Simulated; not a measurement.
# Ta2S4, PBE: a self-consistent calculation at fixed positions

Program: an electronic-structure code (development build), plane waves with its own PAW datasets. The cell is a known structure type with other elements put in, at an estimated volume. It was generated, and needn't be a real material.

## Input

Lengths are in Å, energies in eV and positions fractional. Keys for the starting density, mixing and convergence are left out.

```yaml
crystal:
  lattice:
    - [4.578241, 0.0, 0.0]
    - [0.0, 5.588411, 0.0]
    - [0.0, 0.0, 3.484791]
  atoms:
    - { symbol: Ta, position: [0.0, 0.0, 0.0] }
    - { symbol: Ta, position: [0.5, 0.5, 0.5] }
    - { symbol: S, position: [0.1999, 0.37804, 0.0] }
    - { symbol: S, position: [0.8001, 0.62196, 0.0] }
    - { symbol: S, position: [0.6999, 0.12196, 0.5] }
    - { symbol: S, position: [0.3001, 0.87804, 0.5] }
kpoints:
  mp_grid: { grid: [4, 3, 5], shift: [0.0, 0.5, 0.5] }
magnetization:
  spin_polarized: false
scf:
  occupations: { method: cold, width: 0.0325 }
  lower_state_search: "off"
hamiltonian:
  pseudopotentials: { kind: paw }
  xc: pbe
basis:
  ecutwfc: 420
```

## Result

- Free energy: -23473.4407 eV per cell, -3912.2401 eV per atom (its zero depends on the PAW datasets)
- Energy extrapolated to zero smearing: -23473.4405 eV per cell
- Valence electrons: 50
- k-points at the start of the run: 18
- Spin: not polarised

Electrons near each atom are the smooth valence density's integral over a sphere (radii in Å: Ta 1.40, S 1.32). The spheres may overlap, only waves up to 11 Å⁻¹ are summed, and the values aren't ionic charges.

| Atom | Electrons |
|---|---|
| Ta 1 | 11.93 |
| Ta 2 | 11.93 |
| S 3 | 5.93 |
| S 4 | 5.93 |
| S 5 | 5.93 |
| S 6 | 5.93 |

Long-wave Fourier components of the smooth valence density, as its integral over the cell times exp(-iG·r), in electrons:

| h k l | d, Å | Re | Im |
|---|---|---|---|
| 1 1 0 | 3.542 | 12.7 | 0.00 |
| 1 -1 0 | 3.542 | 12.7 | 0.00 |
| 0 1 1 | 2.957 | 5.69 | 0.00 |
| 0 1 -1 | 2.957 | 5.69 | 0.00 |
| 0 2 0 | 2.794 | 12.3 | 0.00 |
| 1 0 1 | 2.773 | 14.7 | 0.00 |
| 1 0 -1 | 2.773 | 14.7 | 0.00 |
| 1 1 1 | 2.484 | -4.79 | 0.00 |
| 1 1 -1 | 2.484 | -4.79 | 0.00 |
| 1 -1 1 | 2.484 | 4.79 | 0.00 |
| 1 -1 -1 | 2.484 | 4.79 | 0.00 |
| 1 2 0 | 2.385 | 6.09 | 0.00 |
| 1 -2 0 | 2.385 | -6.09 | 0.00 |
| 2 0 0 | 2.289 | 4.15 | 0.00 |

This state isn't known to be the ground state.
